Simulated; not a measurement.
# Ni2Y2In4, a composed functional: a self-consistent calculation at fixed positions

Program: an electronic-structure code (development build), plane waves with its own PAW datasets. The cell matches entry 1535350 of the Crystallography Open Database, at 1.031 times its volume per atom.

## Input

Lengths are in Å, energies in eV and positions fractional. Keys for the starting density, mixing and convergence are left out.

```yaml
crystal:
  lattice:
    - [4.359022, 0.0, 0.0]
    - [2.179511, -5.262909, 0.0]
    - [0.0, 0.0, -7.374134]
  atoms:
    - { symbol: Ni, position: [0.78756, 0.42488, 0.75] }
    - { symbol: Ni, position: [0.21244, 0.57512, 0.25] }
    - { symbol: "Y", position: [0.06858, 0.86284, 0.75] }
    - { symbol: "Y", position: [0.93142, 0.13716, 0.25] }
    - { symbol: In, position: [0.35706, 0.28588, 0.95022] }
    - { symbol: In, position: [0.64294, 0.71412, 0.45022] }
    - { symbol: In, position: [0.64294, 0.71412, 0.04978] }
    - { symbol: In, position: [0.35706, 0.28588, 0.54978] }
kpoints:
  mp_grid: { grid: [5, 4, 3], shift: [0.0, 0.0, 0.5] }
magnetization:
  spin_polarized: false
scf:
  occupations: { method: fermi_dirac }
  lower_state_search: "off"
hamiltonian:
  pseudopotentials: { kind: paw }
  xc: { exchange: b88, correlation: pbe }
basis:
  ecutwfc: 420
```

## Result

- Free energy: -41893.5129 eV per cell, -5236.6891 eV per atom (its zero depends on the PAW datasets)
- Energy extrapolated to zero smearing: -41893.4508 eV per cell
- Valence electrons: 110
- k-points at the start of the run: 22
- Spin: not polarised

Electrons near each atom are the smooth valence density's integral over a sphere (radii in Å: Ni 1.38, Y 1.40, In 1.40). The spheres may overlap, only waves up to 11 Å⁻¹ are summed, and the values aren't ionic charges.

| Atom | Electrons |
|---|---|
| Ni 1 | 17.59 |
| Ni 2 | 17.59 |
| Y 3 | 8.81 |
| Y 4 | 8.81 |
| In 5 | 11.60 |
| In 6 | 11.60 |
| In 7 | 11.60 |
| In 8 | 11.60 |

Long-wave Fourier components of the smooth valence density, as its integral over the cell times exp(-iG·r), in electrons:

| h k l | d, Å | Re | Im |
|---|---|---|---|
| 0 1 0 | 5.263 | -27.9 | 0.00 |
| 0 1 1 | 4.284 | 14.8 | 0.00 |
| 0 1 -1 | 4.284 | -14.8 | 0.00 |
| 1 0 0 | 4.027 | -3.63 | 0.00 |
| 1 1 0 | 4.027 | -3.63 | 0.00 |
| 0 0 2 | 3.687 | -13.9 | 0.00 |
| 1 0 1 | 3.535 | -15.1 | 0.00 |
| 1 0 -1 | 3.535 | 15.1 | 0.00 |
| 1 1 1 | 3.535 | 15.1 | 0.00 |
| 1 1 -1 | 3.535 | -15.1 | 0.00 |
| 0 1 2 | 3.020 | 12.1 | 0.00 |
| 0 1 -2 | 3.020 | 12.1 | 0.00 |
| 1 2 0 | 2.733 | 10.7 | 0.00 |
| 1 -1 0 | 2.733 | 10.7 | 0.00 |

This state isn't known to be the ground state.
